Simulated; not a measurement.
# SnF4Cu2Hg, PBE: a self-consistent calculation at fixed positions

Program: an electronic-structure code (development build), plane waves with its own PAW datasets. The cell is a known structure type with other elements put in, at an estimated volume. It was generated, and needn't be a real material.

## Input

Lengths are in Å, energies in eV and positions fractional. Keys for the starting density, mixing and convergence are left out.

```yaml
crystal:
  lattice:
    - [0.0, 5.168911, 0.0]
    - [5.168911, 0.0, 0.0]
    - [2.584456, 2.584456, -5.06263]
  atoms:
    - { symbol: Sn, position: [0.5, 0.5, 0.0] }
    - { symbol: F, position: [0.3973, 0.3973, 0.7236] }
    - { symbol: F, position: [0.6027, 0.1209, 0.2764] }
    - { symbol: F, position: [0.8791, 0.8791, 0.7236] }
    - { symbol: F, position: [0.1209, 0.6027, 0.2764] }
    - { symbol: Cu, position: [0.75, 0.25, 0.5] }
    - { symbol: Cu, position: [0.25, 0.75, 0.5] }
    - { symbol: Hg, position: [0.0, 0.0, 0.0] }
kpoints:
  mp_grid: { grid: [4, 4, 4], shift: [0.0, 0.0, 0.0] }
magnetization:
  spin_polarized: false
scf:
  occupations: { method: methfessel_paxton, width: 0.1042 }
  lower_state_search: "off"
hamiltonian:
  pseudopotentials: { kind: paw }
  xc: pbe
basis:
  ecutwfc: 420
```

## Result

- Free energy: -36317.7523 eV per cell, -4539.7190 eV per atom (its zero depends on the PAW datasets)
- Energy extrapolated to zero smearing: -36317.7525 eV per cell
- Valence electrons: 100
- k-points at the start of the run: 13
- Spin: not polarised

Electrons near each atom are the smooth valence density's integral over a sphere (radii in Å: Sn 1.40, F 0.96, Cu 1.40, Hg 1.40). The spheres may overlap, only waves up to 11 Å⁻¹ are summed, and the values aren't ionic charges.

| Atom | Electrons |
|---|---|
| Sn 1 | 12.02 |
| F 2 | 6.70 |
| F 3 | 6.70 |
| F 4 | 6.70 |
| F 5 | 6.70 |
| Cu 6 | 18.20 |
| Cu 7 | 18.20 |
| Hg 8 | 18.53 |

Long-wave Fourier components of the smooth valence density, as its integral over the cell times exp(-iG·r), in electrons:

| h k l | d, Å | Re | Im |
|---|---|---|---|
| 0 0 1 | 5.063 | -10.6 | 0.00 |
| 0 1 0 | 4.604 | 4.65 | 0.00 |
| 0 1 1 | 4.604 | 4.65 | 0.00 |
| 1 0 0 | 4.604 | 4.65 | 0.00 |
| 1 0 1 | 4.604 | 4.65 | 0.00 |
| 1 1 1 | 3.655 | -7.57 | 0.00 |
| 1 -1 0 | 3.655 | -7.57 | 0.00 |
| 1 1 2 | 2.963 | 49.5 | -21.2 |
| 1 1 0 | 2.963 | 49.5 | 21.2 |
| 1 -1 1 | 2.963 | 49.5 | 21.2 |
| 1 -1 -1 | 2.963 | 49.5 | -21.2 |
| 0 1 2 | 2.826 | 5.24 | 0.00 |
| 0 1 -1 | 2.826 | 5.24 | 0.00 |
| 1 0 2 | 2.826 | 5.24 | 0.00 |

This state isn't known to be the ground state.
